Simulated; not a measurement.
# OMn, r2SCAN: a self-consistent calculation at fixed positions

Program: an electronic-structure code (development build), plane waves with its own PAW datasets. The cell is a known structure type with other elements put in, at an estimated volume. It was generated, and needn't be a real material.

## Input

Lengths are in Å, energies in eV and positions fractional. Keys for the starting density, mixing and convergence are left out.

```yaml
crystal:
  lattice:
    - [3.012382, 0.0, 0.0]
    - [0.0, 3.012382, 0.0]
    - [0.0, 0.0, 3.012382]
  atoms:
    - { symbol: O, position: [0.0, 0.0, 0.0] }
    - { symbol: Mn, position: [0.5, 0.5, 0.5] }
kpoints:
  mp_grid: { grid: [6, 6, 6], shift: [0.5, 0.5, 0.5] }
magnetization:
  spin_polarized: false
scf:
  occupations: { method: fermi_dirac, width: 0.0141 }
  lower_state_search: "off"
hamiltonian:
  pseudopotentials: { kind: paw }
  xc: r2scan
basis:
  ecutwfc: 500
```

## Result

- Free energy: -4467.4486 eV per cell, -2233.7243 eV per atom (its zero depends on the PAW datasets)
- Energy extrapolated to zero smearing: -4467.4476 eV per cell
- Valence electrons: 21
- k-points at the start of the run: 10
- Spin: not polarised

Electrons near each atom are the smooth valence density's integral over a sphere (radii in Å: O 0.95, Mn 1.40). The spheres may overlap, only waves up to 11 Å⁻¹ are summed, and the values aren't ionic charges.

| Atom | Electrons |
|---|---|
| O 1 | 5.41 |
| Mn 2 | 13.68 |

Long-wave Fourier components of the smooth valence density, as its integral over the cell times exp(-iG·r), in electrons:

| h k l | d, Å | Re | Im |
|---|---|---|---|
| 0 0 1 | 3.012 | -5.87 | 0.00 |
| 0 1 0 | 3.012 | -5.87 | 0.00 |
| 1 0 0 | 3.012 | -5.87 | 0.00 |
| 0 1 1 | 2.130 | 11.2 | 0.00 |
| 0 1 -1 | 2.130 | 11.2 | 0.00 |
| 1 0 1 | 2.130 | 11.2 | 0.00 |
| 1 0 -1 | 2.130 | 11.2 | 0.00 |
| 1 1 0 | 2.130 | 11.2 | 0.00 |
| 1 -1 0 | 2.130 | 11.2 | 0.00 |
| 1 1 1 | 1.739 | -4.13 | 0.00 |
| 1 1 -1 | 1.739 | -4.13 | 0.00 |
| 1 -1 1 | 1.739 | -4.13 | 0.00 |
| 1 -1 -1 | 1.739 | -4.13 | 0.00 |
| 0 0 2 | 1.506 | 7.24 | 0.00 |

A later search on this cell and these settings reached a state 6.1 meV per atom lower, so the state above isn't the ground state.
